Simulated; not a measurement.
# TiBe8O9, r2SCAN: a self-consistent calculation at fixed positions

Program: an electronic-structure code (development build), plane waves with its own PAW datasets. The cell is a slab in vacuum. It was generated, and needn't be a real material.

## Input

Lengths are in Å, energies in eV and positions fractional. Keys for the starting density, mixing and convergence are left out.

```yaml
crystal:
  lattice:
    - [8.03359848, 0.0, 0.0]
    - [-4.01679924, 6.95730037, 0.0]
    - [0.0, 0.0, 12.0]
  atoms:
    - { symbol: Ti, position: [0.0, 0.0, 0.5], spin: 2.0 }
    - { symbol: Be, position: [0.0, 0.333333333, 0.5] }
    - { symbol: Be, position: [0.0, 0.666666667, 0.5] }
    - { symbol: Be, position: [0.333333333, 0.0, 0.5] }
    - { symbol: Be, position: [0.333333333, 0.333333333, 0.5] }
    - { symbol: Be, position: [0.333333333, 0.666666667, 0.5] }
    - { symbol: Be, position: [0.666666667, 0.0, 0.5] }
    - { symbol: Be, position: [0.666666667, 0.333333333, 0.5] }
    - { symbol: Be, position: [0.666666667, 0.666666667, 0.5] }
    - { symbol: O, position: [0.111111111, 0.222222222, 0.5] }
    - { symbol: O, position: [0.111111111, 0.555555556, 0.5] }
    - { symbol: O, position: [0.111111111, 0.888888889, 0.5] }
    - { symbol: O, position: [0.444444444, 0.222222222, 0.5] }
    - { symbol: O, position: [0.444444444, 0.555555556, 0.5] }
    - { symbol: O, position: [0.444444444, 0.888888889, 0.5] }
    - { symbol: O, position: [0.777777778, 0.222222222, 0.5] }
    - { symbol: O, position: [0.777777778, 0.555555556, 0.5] }
    - { symbol: O, position: [0.777777778, 0.888888889, 0.5] }
kpoints:
  mp_grid: { grid: [3, 3, 1], shift: [0.0, 0.0, 0.0] }
magnetization:
  spin_polarized: true
scf:
  occupations: { method: fermi_dirac }
hamiltonian:
  pseudopotentials: { kind: paw }
  xc: r2scan
basis:
  ecutwfc: 500
```

## Result

- Free energy: -8386.4328 eV per cell, -465.9129 eV per atom (its zero depends on the PAW datasets)
- Energy extrapolated to zero smearing: -8386.4326 eV per cell
- Valence electrons: 82
- k-points at the start of the run: 3
- Spin: collinear, with every site's spin moment under 0.01 μB

Electrons near each atom are the smooth valence density's integral over a sphere (radii in Å: Ti 1.40, Be 1.31, O 0.95). The spheres may overlap, only waves up to 11 Å⁻¹ are summed, and the values aren't ionic charges.

| Atom | Electrons |
|---|---|
| Ti 1 | 15.36 |
| Be 2 | 4.64 |
| Be 3 | 4.64 |
| Be 4 | 4.64 |
| Be 5 | 4.64 |
| Be 6 | 4.66 |
| Be 7 | 4.64 |
| Be 8 | 4.64 |
| Be 9 | 4.64 |
| O 10 | 6.20 |
| O 11 | 5.95 |
| O 12 | 6.20 |
| O 13 | 5.95 |
| O 14 | 5.95 |
| O 15 | 5.95 |
| O 16 | 5.95 |
| O 17 | 5.95 |
| O 18 | 6.20 |

Long-wave Fourier components of the smooth valence density, as its integral over the cell times exp(-iG·r), in electrons:

| h k l | d, Å | Re | Im |
|---|---|---|---|
| 0 0 1 | 12.000 | -79.2 | 0.00 |
| 0 1 0 | 6.957 | 9.37 | -0.03 |
| 1 0 0 | 6.957 | 9.37 | 0.03 |
| 1 -1 0 | 6.957 | 9.37 | -0.03 |
| 0 1 1 | 6.019 | -8.94 | 0.02 |
| 0 1 -1 | 6.019 | -8.94 | 0.02 |
| 1 0 1 | 6.019 | -8.94 | -0.02 |
| 1 0 -1 | 6.019 | -8.94 | -0.02 |
| 1 -1 1 | 6.019 | -8.94 | 0.02 |
| 1 -1 -1 | 6.019 | -8.94 | 0.02 |
| 0 0 2 | 6.000 | 72.0 | 0.00 |
| 0 1 2 | 4.544 | 7.99 | -0.01 |
| 0 1 -2 | 4.544 | 7.99 | -0.01 |
| 1 0 2 | 4.544 | 7.99 | 0.01 |

This state isn't known to be the ground state.
